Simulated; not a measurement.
# LiY, PBE: a self-consistent calculation at fixed positions

Program: an electronic-structure code (development build), plane waves with its own PAW datasets. The cell is a known structure type with other elements put in, then strained and with its atoms displaced. It was generated, and needn't be a real material.

## Input

Lengths are in Å, energies in eV and positions fractional. Keys for the starting density, mixing and convergence are left out.

```yaml
crystal:
  lattice:
    - [0.003005, 2.658642, 2.661741]
    - [2.662514, 0.00142, 2.663326]
    - [2.665319, 2.663032, -0.001385]
  atoms:
    - { symbol: Li, position: [0.002851, 0.003675, 0.005337] }
    - { symbol: "Y", position: [0.520973, 0.490861, 0.491058] }
kpoints:
  mp_grid: { grid: [6, 6, 6], shift: [0.5, 0.0, 0.0] }
magnetization:
  spin_polarized: false
scf:
  occupations: { method: fermi_dirac }
  lower_state_search: "off"
hamiltonian:
  pseudopotentials: { kind: paw }
  xc: pbe
basis:
  ecutwfc: 420
```

## Result

- Free energy: -4051.5745 eV per cell, -2025.7873 eV per atom (its zero depends on the PAW datasets)
- Energy extrapolated to zero smearing: -4051.5161 eV per cell
- Valence electrons: 14
- k-points at the start of the run: 108
- Spin: not polarised

Electrons near each atom are the smooth valence density's integral over a sphere (radii in Å: Li 1.40, Y 1.40). The spheres may overlap, only waves up to 11 Å⁻¹ are summed, and the values aren't ionic charges.

| Atom | Electrons |
|---|---|
| Li 1 | 3.14 |
| Y 2 | 9.01 |

Long-wave Fourier components of the smooth valence density, as its integral over the cell times exp(-iG·r), in electrons:

| h k l | d, Å | Re | Im |
|---|---|---|---|
| 0 0 1 | 3.077 | -3.52 | -0.36 |
| 1 1 1 | 3.075 | -3.53 | -0.04 |
| 0 1 0 | 3.073 | -3.52 | -0.35 |
| 1 0 0 | 3.070 | -3.47 | 0.67 |
| 1 1 0 | 2.663 | 6.10 | -0.40 |
| 0 1 1 | 2.662 | 6.08 | 0.41 |
| 1 0 1 | 2.660 | 6.09 | -0.42 |
| 1 1 2 | 1.884 | 3.99 | -0.05 |
| 0 1 -1 | 1.883 | 4.00 | 0.02 |
| 1 2 1 | 1.883 | 3.99 | -0.03 |
| 1 0 -1 | 1.883 | 3.95 | -0.46 |
| 2 1 1 | 1.881 | 3.95 | -0.52 |
| 1 -1 0 | 1.880 | 3.94 | -0.48 |
| 1 1 -1 | 1.607 | -0.30 | 0.20 |

This state isn't known to be the ground state.
